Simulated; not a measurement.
# Au2NiNd, PBE: a self-consistent calculation at fixed positions

Program: an electronic-structure code (development build), plane waves with its own PAW datasets. The cell is a known structure type with other elements put in, then strained and with its atoms displaced. It was generated, and needn't be a real material.

## Input

Lengths are in Å, energies in eV and positions fractional. Keys for the starting density, mixing and convergence are left out.

```yaml
crystal:
  lattice:
    - [0.013229, 3.248434, 3.329623]
    - [3.297815, 0.11794, 3.224912]
    - [3.410533, 3.256441, 0.005222]
  atoms:
    - { symbol: Au, position: [0.298101, 0.250351, 0.208298], spin: 0.0 }
    - { symbol: Au, position: [0.683126, 0.739013, 0.768369], spin: 0.0 }
    - { symbol: Ni, position: [0.951456, 0.024933, 0.026062], spin: 2.0 }
    - { symbol: Nd, position: [0.462243, 0.453548, 0.525073], spin: -3.0 }
kpoints:
  mp_grid: { grid: [5, 5, 5], shift: [0.5, 0.5, 0.0] }
magnetization:
  spin_polarized: true
scf:
  occupations: { method: fermi_dirac, width: 0.0508 }
hamiltonian:
  pseudopotentials: { kind: paw }
  xc: pbe
basis:
  ecutwfc: 420
```

## Result

- Free energy: -39469.2483 eV per cell, -9867.3121 eV per atom (its zero depends on the PAW datasets)
- Energy extrapolated to zero smearing: -39469.2315 eV per cell
- Valence electrons: 70
- k-points at the start of the run: 63
- Spin: collinear
- Total spin moment of the cell: about -3.1 μB

Electrons near each atom are the smooth valence density's integral over a sphere (radii in Å: Au 1.40, Ni 1.38, Nd 1.40). The spheres may overlap, only waves up to 11 Å⁻¹ are summed, and the values aren't ionic charges. The spin moments are the program's own, from other spheres that don't overlap.

| Atom | Electrons | Spin moment, μB |
|---|---|---|
| Au 1 | 18.10 | 0.01 |
| Au 2 | 18.10 | 0.00 |
| Ni 3 | 17.54 | 0.12 |
| Nd 4 | 11.91 | -2.97 |

Long-wave Fourier components of the smooth valence density, as its integral over the cell times exp(-iG·r), in electrons:

| h k l | d, Å | Re | Im |
|---|---|---|---|
| 1 1 1 | 3.830 | 12.8 | -2.39 |
| 0 0 1 | 3.816 | 11.6 | -0.73 |
| 1 0 0 | 3.807 | -3.75 | 1.94 |
| 0 1 0 | 3.647 | 5.85 | -4.70 |
| 0 1 1 | 3.345 | -4.15 | -6.21 |
| 1 1 0 | 3.272 | -2.78 | 3.66 |
| 1 0 1 | 3.190 | -3.13 | -0.67 |
| 1 0 -1 | 2.376 | 30.4 | 6.93 |
| 1 1 2 | 2.355 | 33.5 | 3.09 |
| 2 1 1 | 2.325 | 29.4 | 9.19 |
| 1 2 1 | 2.303 | 31.5 | 3.97 |
| 1 -1 0 | 2.264 | 30.6 | 5.33 |
| 0 1 -1 | 2.245 | 31.5 | 1.18 |
| 0 1 2 | 2.037 | 1.36 | -5.77 |

This state isn't known to be the ground state. An open f shell has many self-consistent states, and a run often ends in a higher one.
